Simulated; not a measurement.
# Re2In8Eu2, a composed functional: a self-consistent calculation at fixed positions

Program: an electronic-structure code (development build), plane waves with its own PAW datasets. The cell is a known structure type with other elements put in, then strained and with its atoms displaced. It was generated, and needn't be a real material.

## Input

Lengths are in Å, energies in eV and positions fractional. Keys for the starting density, mixing and convergence are left out.

```yaml
crystal:
  lattice:
    - [4.62001, 0.000897, 0.00203]
    - [2.308314, -8.767759, -0.023125]
    - [-0.003331, -0.02102, -7.49133]
  atoms:
    - { symbol: Re, position: [0.761223, 0.469465, 0.753717] }
    - { symbol: Re, position: [0.231587, 0.528494, 0.251222] }
    - { symbol: In, position: [0.309063, 0.385263, 0.931413] }
    - { symbol: In, position: [0.682532, 0.619544, 0.431721] }
    - { symbol: In, position: [0.706334, 0.616576, 0.056165] }
    - { symbol: In, position: [0.312703, 0.368735, 0.550929] }
    - { symbol: In, position: [0.932888, 0.1314, 0.758949] }
    - { symbol: In, position: [0.062366, 0.856347, 0.25909] }
    - { symbol: Eu, position: [0.12781, 0.759754, 0.743198] }
    - { symbol: Eu, position: [0.856691, 0.241601, 0.251239] }
    - { symbol: In, position: [0.51994, 0.004158, 0.989217] }
    - { symbol: In, position: [0.510977, 0.002282, 0.48239] }
kpoints:
  mp_grid: { grid: [4, 2, 3], shift: [0.0, 0.0, 0.5] }
magnetization:
  spin_polarized: false
scf:
  occupations: { method: fermi_dirac, width: 0.0642 }
  lower_state_search: standard
hamiltonian:
  pseudopotentials: { kind: paw }
  xc: { exchange: r2scan, correlation: pbesol }
basis:
  ecutwfc: 500
```

## Result

- Free energy: -84320.2803 eV per cell, -7026.6900 eV per atom (its zero depends on the PAW datasets)
- Energy extrapolated to zero smearing: -84320.1831 eV per cell
- Valence electrons: 168
- k-points at the start of the run: 14
- Spin: not polarised

Electrons near each atom are the smooth valence density's integral over a sphere (radii in Å: Re 1.40, In 1.40, Eu 1.40). The spheres may overlap, only waves up to 11 Å⁻¹ are summed, and the values aren't ionic charges.

| Atom | Electrons |
|---|---|
| Re 1 | 13.62 |
| Re 2 | 13.65 |
| In 3 | 11.64 |
| In 4 | 11.62 |
| In 5 | 11.65 |
| In 6 | 11.60 |
| In 7 | 11.43 |
| In 8 | 11.43 |
| Eu 9 | 14.61 |
| Eu 10 | 14.62 |
| In 11 | 11.38 |
| In 12 | 11.39 |

Long-wave Fourier components of the smooth valence density, as its integral over the cell times exp(-iG·r), in electrons:

| h k l | d, Å | Re | Im |
|---|---|---|---|
| 0 1 0 | 8.768 | -21.0 | -0.59 |
| 0 0 1 | 7.491 | -0.66 | -0.86 |
| 0 1 1 | 5.711 | 3.48 | 0.21 |
| 0 1 -1 | 5.680 | -5.38 | -1.18 |
| 1 0 0 | 4.468 | 2.96 | 3.24 |
| 1 1 0 | 4.467 | 4.91 | 4.27 |
| 0 2 0 | 4.384 | 15.0 | -0.59 |
| 1 0 -1 | 3.841 | -1.05 | 1.89 |
| 1 1 1 | 3.838 | 1.30 | 0.56 |
| 1 1 -1 | 3.836 | -2.72 | -1.22 |
| 1 0 1 | 3.833 | 3.11 | 3.07 |
| 0 2 1 | 3.793 | -2.75 | -1.17 |
| 0 2 -1 | 3.775 | 8.51 | -2.36 |
| 0 0 2 | 3.746 | -17.6 | 7.52 |

This state isn't known to be the ground state.
